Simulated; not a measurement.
# Zr2Al2F2C2, PBE: a self-consistent calculation at fixed positions

Program: an electronic-structure code (development build), plane waves with its own PAW datasets. The cell is a known structure type with other elements put in, at an estimated volume. It was generated, and needn't be a real material.

## Input

Lengths are in Å, energies in eV and positions fractional. Keys for the starting density, mixing and convergence are left out.

```yaml
crystal:
  lattice:
    - [1.635933, 2.833512, 0.0]
    - [-1.635933, 2.833512, 0.0]
    - [0.0, -1.889008, 10.075517]
  atoms:
    - { symbol: Zr, position: [0.0, 0.0, 0.0] }
    - { symbol: Zr, position: [0.5, 0.5, 0.5] }
    - { symbol: Al, position: [0.73919, 0.73919, 0.21757] }
    - { symbol: Al, position: [0.26081, 0.26081, 0.78243] }
    - { symbol: F, position: [0.19972, 0.19972, 0.59916] }
    - { symbol: F, position: [0.80028, 0.80028, 0.40084] }
    - { symbol: C, position: [0.61816, 0.61816, 0.85448] }
    - { symbol: C, position: [0.38184, 0.38184, 0.14552] }
kpoints:
  mp_grid: { grid: [6, 6, 2], shift: [0.0, 0.0, 0.5] }
magnetization:
  spin_polarized: false
scf:
  occupations: { method: fermi_dirac }
  lower_state_search: "off"
hamiltonian:
  pseudopotentials: { kind: paw }
  xc: pbe
total_charge: 2
basis:
  ecutwfc: 420
```

## Result

- Free energy: -11589.2752 eV per cell, -1448.6594 eV per atom (its zero depends on the PAW datasets)
- Energy extrapolated to zero smearing: -11589.2391 eV per cell
- Valence electrons: 50
- k-points at the start of the run: 21
- Spin: not polarised

Electrons near each atom are the smooth valence density's integral over a sphere (radii in Å: Zr 1.40, Al 1.40, F 0.96, C 1.06). The spheres may overlap, only waves up to 11 Å⁻¹ are summed, and the values aren't ionic charges.

| Atom | Electrons |
|---|---|
| Zr 1 | 10.03 |
| Zr 2 | 10.24 |
| Al 3 | 2.89 |
| Al 4 | 2.89 |
| F 5 | 6.84 |
| F 6 | 6.84 |
| C 7 | 3.86 |
| C 8 | 3.86 |

Long-wave Fourier components of the smooth valence density, as its integral over the cell times exp(-iG·r), in electrons:

| h k l | d, Å | Re | Im |
|---|---|---|---|
| 0 0 1 | 10.075 | -5.20 | 0.00 |
| 0 0 2 | 5.038 | 17.2 | 0.00 |
| 0 0 3 | 3.358 | -2.93 | 0.00 |
| 1 1 -1 | 2.821 | -0.27 | 0.00 |
| 0 1 0 | 2.821 | -0.27 | 0.00 |
| 1 0 0 | 2.821 | -0.27 | 0.00 |
| 1 1 0 | 2.785 | 2.21 | 0.00 |
| 0 1 -1 | 2.785 | 2.21 | 0.00 |
| 1 0 -1 | 2.785 | 2.21 | 0.00 |
| 1 1 -2 | 2.653 | 9.42 | 0.00 |
| 0 1 1 | 2.653 | 9.42 | 0.00 |
| 1 0 1 | 2.653 | 9.42 | 0.00 |
| 0 1 -2 | 2.566 | 13.0 | 0.00 |
| 1 0 -2 | 2.566 | 13.0 | 0.00 |

This state isn't known to be the ground state.
